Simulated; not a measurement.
# HgAs4SiRb2, a composed functional: a self-consistent calculation at fixed positions

Program: an electronic-structure code (development build), plane waves with its own PAW datasets. The cell is a known structure type with other elements put in, at an estimated volume. It was generated, and needn't be a real material.

## Input

Lengths are in Å, energies in eV and positions fractional. Keys for the starting density, mixing and convergence are left out.

```yaml
crystal:
  lattice:
    - [-4.021856, 4.021856, 3.373569]
    - [4.021856, -4.021856, 3.373569]
    - [4.021856, 4.021856, -3.373569]
  atoms:
    - { symbol: Hg, position: [0.0, 0.0, 0.0] }
    - { symbol: As, position: [0.4297, 0.4297, 0.3422] }
    - { symbol: As, position: [0.5703, 0.9125, 0.0] }
    - { symbol: As, position: [0.0875, 0.0875, 0.6578] }
    - { symbol: As, position: [0.9125, 0.5703, 0.0] }
    - { symbol: Si, position: [0.5, 0.5, 0.0] }
    - { symbol: Rb, position: [0.0, 0.5, 0.5] }
    - { symbol: Rb, position: [0.5, 0.0, 0.5] }
kpoints:
  mp_grid: { grid: [4, 4, 3], shift: [0.5, 0.5, 0.0] }
magnetization:
  spin_polarized: false
scf:
  occupations: { method: fermi_dirac }
  lower_state_search: "off"
hamiltonian:
  pseudopotentials: { kind: paw }
  xc: { exchange: r2scan, correlation: pbesol }
basis:
  ecutwfc: 500
```

## Result

- Free energy: -40532.6127 eV per cell, -5066.5766 eV per atom (its zero depends on the PAW datasets)
- Energy extrapolated to zero smearing: -40532.5118 eV per cell
- Valence electrons: 102
- k-points at the start of the run: 16
- Spin: not polarised

Electrons near each atom are the smooth valence density's integral over a sphere (radii in Å: Hg 1.40, As 1.40, Si 1.40, Rb 1.40). The spheres may overlap, only waves up to 11 Å⁻¹ are summed, and the values aren't ionic charges.

| Atom | Electrons |
|---|---|
| Hg 1 | 18.67 |
| As 2 | 13.94 |
| As 3 | 13.94 |
| As 4 | 13.94 |
| As 5 | 13.94 |
| Si 6 | 3.10 |
| Rb 7 | 7.51 |
| Rb 8 | 7.51 |

Long-wave Fourier components of the smooth valence density, as its integral over the cell times exp(-iG·r), in electrons:

| h k l | d, Å | Re | Im |
|---|---|---|---|
| 0 0 1 | 5.688 | 18.1 | 0.00 |
| 1 -1 0 | 5.688 | 18.1 | 0.00 |
| 0 1 0 | 5.169 | 12.9 | 0.00 |
| 0 1 -1 | 5.169 | 12.9 | 0.00 |
| 1 0 0 | 5.169 | 12.9 | 0.00 |
| 1 0 -1 | 5.169 | 12.9 | 0.00 |
| 1 -1 1 | 4.022 | 2.38 | 0.00 |
| 1 -1 -1 | 4.022 | 2.38 | 0.00 |
| 1 1 -1 | 3.374 | -18.6 | 0.00 |
| 2 -1 0 | 3.174 | 12.5 | -30.6 |
| 0 1 1 | 3.174 | 12.5 | 30.6 |
| 0 1 -2 | 3.174 | 12.5 | 30.6 |
| 1 0 1 | 3.174 | 12.5 | 30.6 |
| 1 0 -2 | 3.174 | 12.5 | 30.6 |

This state isn't known to be the ground state.
